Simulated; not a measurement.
# CaF, BLYP: a self-consistent calculation at fixed positions

Program: an electronic-structure code (development build), plane waves with its own PAW datasets. The cell is a known structure type with other elements put in, at an estimated volume. It was generated, and needn't be a real material.

## Input

Lengths are in Å, energies in eV and positions fractional. Keys for the starting density, mixing and convergence are left out.

```yaml
crystal:
  lattice:
    - [0.0, 2.739217, 2.739217]
    - [2.739217, 0.0, 2.739217]
    - [2.739217, 2.739217, 0.0]
  atoms:
    - { symbol: Ca, position: [0.0, 0.0, 0.0] }
    - { symbol: F, position: [0.5, 0.5, 0.5] }
kpoints:
  mp_grid: { grid: [6, 6, 6], shift: [0.0, 0.0, 0.0] }
magnetization:
  spin_polarized: false
scf:
  occupations: { method: fermi_dirac }
  lower_state_search: "off"
hamiltonian:
  pseudopotentials: { kind: paw }
  xc: blyp
basis:
  ecutwfc: 420
```

## Result

- Free energy: -2635.5381 eV per cell, -1317.7690 eV per atom (its zero depends on the PAW datasets)
- Energy extrapolated to zero smearing: -2635.5101 eV per cell
- Valence electrons: 17
- k-points at the start of the run: 16
- Spin: not polarised

Electrons near each atom are the smooth valence density's integral over a sphere (radii in Å: Ca 1.40, F 0.96). The spheres may overlap, only waves up to 11 Å⁻¹ are summed, and the values aren't ionic charges.

| Atom | Electrons |
|---|---|
| Ca 1 | 8.38 |
| F 2 | 6.65 |

Long-wave Fourier components of the smooth valence density, as its integral over the cell times exp(-iG·r), in electrons:

| h k l | d, Å | Re | Im |
|---|---|---|---|
| 0 1 0 | 3.163 | 0.20 | 0.00 |
| 1 0 0 | 3.163 | 0.20 | 0.00 |
| 1 1 1 | 3.163 | 0.20 | 0.00 |
| 0 0 1 | 3.163 | 0.20 | 0.00 |
| 0 1 1 | 2.739 | 10.4 | 0.00 |
| 1 0 1 | 2.739 | 10.4 | 0.00 |
| 1 1 0 | 2.739 | 10.4 | 0.00 |
| 1 -1 0 | 1.937 | 7.25 | 0.00 |
| 0 1 -1 | 1.937 | 7.25 | 0.00 |
| 1 0 -1 | 1.937 | 7.25 | 0.00 |
| 1 2 1 | 1.937 | 7.25 | 0.00 |
| 2 1 1 | 1.937 | 7.25 | 0.00 |
| 1 1 2 | 1.937 | 7.25 | 0.00 |
| 0 2 1 | 1.652 | -0.53 | 0.00 |

This state isn't known to be the ground state.
